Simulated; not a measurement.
# F6Rb2KCr, r2SCAN: a self-consistent calculation at fixed positions

Program: an electronic-structure code (development build), plane waves with its own PAW datasets. The cell is a slab in vacuum. It was generated, and needn't be a real material.

## Input

Lengths are in Å, energies in eV and positions fractional. Keys for the starting density, mixing and convergence are left out.

```yaml
crystal:
  lattice:
    - [6.236622, 0.0, 0.0]
    - [-3.108719, -5.380248, 0.0]
    - [0.0, 0.0, 21.01832921]
  atoms:
    - { symbol: F, position: [0.410638, 0.104737, 0.46484955] }
    - { symbol: F, position: [0.545822, 0.959129, 0.59559107] }
    - { symbol: F, position: [0.08584, 0.513567, 0.57467303] }
    - { symbol: F, position: [0.890509, 0.609705, 0.47017773] }
    - { symbol: F, position: [0.049934, 0.933281, 0.58337542] }
    - { symbol: F, position: [0.380661, 0.614042, 0.47864542] }
    - { symbol: Rb, position: [0.530839, 0.446048, 0.58813102] }
    - { symbol: Rb, position: [0.850736, 0.123832, 0.45386728] }
    - { symbol: K, position: [0.521772, 0.461925, 0.40440893] }
    - { symbol: Cr, position: [0.213689, 0.796973, 0.53592411] }
kpoints:
  mp_grid: { grid: [4, 4, 1], shift: [0.5, 0.0, 0.0] }
magnetization:
  spin_polarized: true
scf:
  occupations: { method: fermi_dirac, width: 0.0152 }
hamiltonian:
  pseudopotentials: { kind: paw }
  xc: r2scan
efield:
  axis: 3
  dipole_correction: true
  amplitude: -0.239
basis:
  ecutwfc: 500
```

## Result

- Free energy: -16349.7083 eV per cell, -1634.9708 eV per atom (its zero depends on the PAW datasets)
- Energy extrapolated to zero smearing: -16349.7083 eV per cell
- Valence electrons: 83
- k-points at the start of the run: 8
- Spin: collinear
- Total spin moment of the cell: about 3.0 μB

Electrons near each atom are the smooth valence density's integral over a sphere (radii in Å: F 0.96, Rb 1.40, K 1.40, Cr 1.40). The spheres may overlap, only waves up to 11 Å⁻¹ are summed, and the values aren't ionic charges. The spin moments are the program's own, from other spheres that don't overlap.

| Atom | Electrons | Spin moment, μB |
|---|---|---|
| F 1 | 6.72 | 0.01 |
| F 2 | 6.65 | -0.02 |
| F 3 | 6.78 | 0.05 |
| F 4 | 6.70 | -0.01 |
| F 5 | 6.70 | 0.03 |
| F 6 | 6.72 | 0.00 |
| Rb 7 | 7.44 | 0.00 |
| Rb 8 | 7.44 | 0.00 |
| K 9 | 7.97 | 0.00 |
| Cr 10 | 13.63 | 2.23 |

Long-wave Fourier components of the smooth valence density, as its integral over the cell times exp(-iG·r), in electrons:

| h k l | d, Å | Re | Im |
|---|---|---|---|
| 0 0 1 | 21.018 | -75.5 | 7.32 |
| 0 0 2 | 10.509 | 55.4 | -11.8 |
| 0 0 3 | 7.006 | -29.4 | 11.6 |
| 1 0 0 | 5.400 | -6.85 | -11.2 |
| 1 -1 0 | 5.392 | -8.43 | -9.57 |
| 0 1 0 | 5.380 | -3.99 | 12.2 |
| 0 0 4 | 5.255 | 5.18 | -6.78 |
| 1 0 1 | 5.230 | 9.84 | 14.2 |
| 1 0 -1 | 5.230 | 0.28 | 8.02 |
| 1 -1 1 | 5.223 | 9.67 | 3.30 |
| 1 -1 -1 | 5.223 | 8.41 | 14.3 |
| 0 1 1 | 5.212 | -2.31 | -7.68 |
| 0 1 -1 | 5.212 | 9.01 | -16.2 |
| 1 0 2 | 4.803 | -9.52 | -16.4 |

This state isn't known to be the ground state.
